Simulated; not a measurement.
# In8Eu2, PBE: a self-consistent calculation at fixed positions

Program: an electronic-structure code (development build), plane waves with its own PAW datasets. The cell matches entry 8103656 of the Crystallography Open Database, at 1.042 times its volume per atom.

## Input

Lengths are in Å, energies in eV and positions fractional. Keys for the starting density, mixing and convergence are left out.

```yaml
crystal:
  lattice:
    - [0.0, 5.168533, 0.0]
    - [6.045329, -2.584266, 0.0]
    - [-1.889064, 2.584266, -9.094834]
  atoms:
    - { symbol: In, position: [0.1536, 0.9606, 0.6534] }
    - { symbol: In, position: [0.8464, 0.0394, 0.3466] }
    - { symbol: In, position: [0.4227, 0.2696, 0.4242] }
    - { symbol: In, position: [0.5773, 0.7304, 0.5758] }
    - { symbol: In, position: [0.4382, 0.773, 0.8966] }
    - { symbol: In, position: [0.5618, 0.227, 0.1034] }
    - { symbol: Eu, position: [0.1651, 0.6234, 0.2932] }
    - { symbol: Eu, position: [0.8349, 0.3766, 0.7068] }
    - { symbol: In, position: [0.1546, 0.2579, 0.9487] }
    - { symbol: In, position: [0.8454, 0.7421, 0.0513] }
kpoints:
  mp_grid: { grid: [4, 3, 2], shift: [0.5, 0.0, 0.0] }
magnetization:
  spin_polarized: false
scf:
  occupations: { method: fermi_dirac }
  lower_state_search: "off"
hamiltonian:
  pseudopotentials: { kind: paw }
  xc: pbe
basis:
  ecutwfc: 420
```

## Result

- Free energy: -62305.0113 eV per cell, -6230.5011 eV per atom (its zero depends on the PAW datasets)
- Energy extrapolated to zero smearing: -62304.0818 eV per cell
- Valence electrons: 138
- k-points at the start of the run: 12
- Spin: not polarised

Electrons near each atom are the smooth valence density's integral over a sphere (radii in Å: In 1.40, Eu 1.40). The spheres may overlap, only waves up to 11 Å⁻¹ are summed, and the values aren't ionic charges.

| Atom | Electrons |
|---|---|
| In 1 | 11.46 |
| In 2 | 11.46 |
| In 3 | 11.51 |
| In 4 | 11.51 |
| In 5 | 11.44 |
| In 6 | 11.44 |
| Eu 7 | 14.67 |
| Eu 8 | 14.67 |
| In 9 | 11.44 |
| In 10 | 11.44 |

Long-wave Fourier components of the smooth valence density, as its integral over the cell times exp(-iG·r), in electrons:

| h k l | d, Å | Re | Im |
|---|---|---|---|
| 0 0 1 | 9.095 | -1.49 | 0.00 |
| 0 1 0 | 5.919 | 0.53 | 0.00 |
| 0 1 -1 | 5.498 | -1.17 | 0.00 |
| 1 0 0 | 4.678 | -0.58 | 0.00 |
| 1 -1 1 | 4.678 | -0.58 | 0.00 |
| 0 1 1 | 4.555 | -4.25 | 0.00 |
| 0 0 2 | 4.547 | 4.20 | 0.00 |
| 1 0 1 | 4.495 | -0.34 | 0.00 |
| 1 -1 0 | 4.495 | -0.34 | 0.00 |
| 0 1 -2 | 4.023 | 2.64 | 0.00 |
| 1 0 -1 | 3.889 | 3.39 | 0.00 |
| 1 -1 2 | 3.889 | 3.39 | 0.00 |
| 1 0 2 | 3.594 | -0.48 | 0.00 |
| 1 -1 -1 | 3.594 | -0.47 | 0.00 |

This state isn't known to be the ground state.
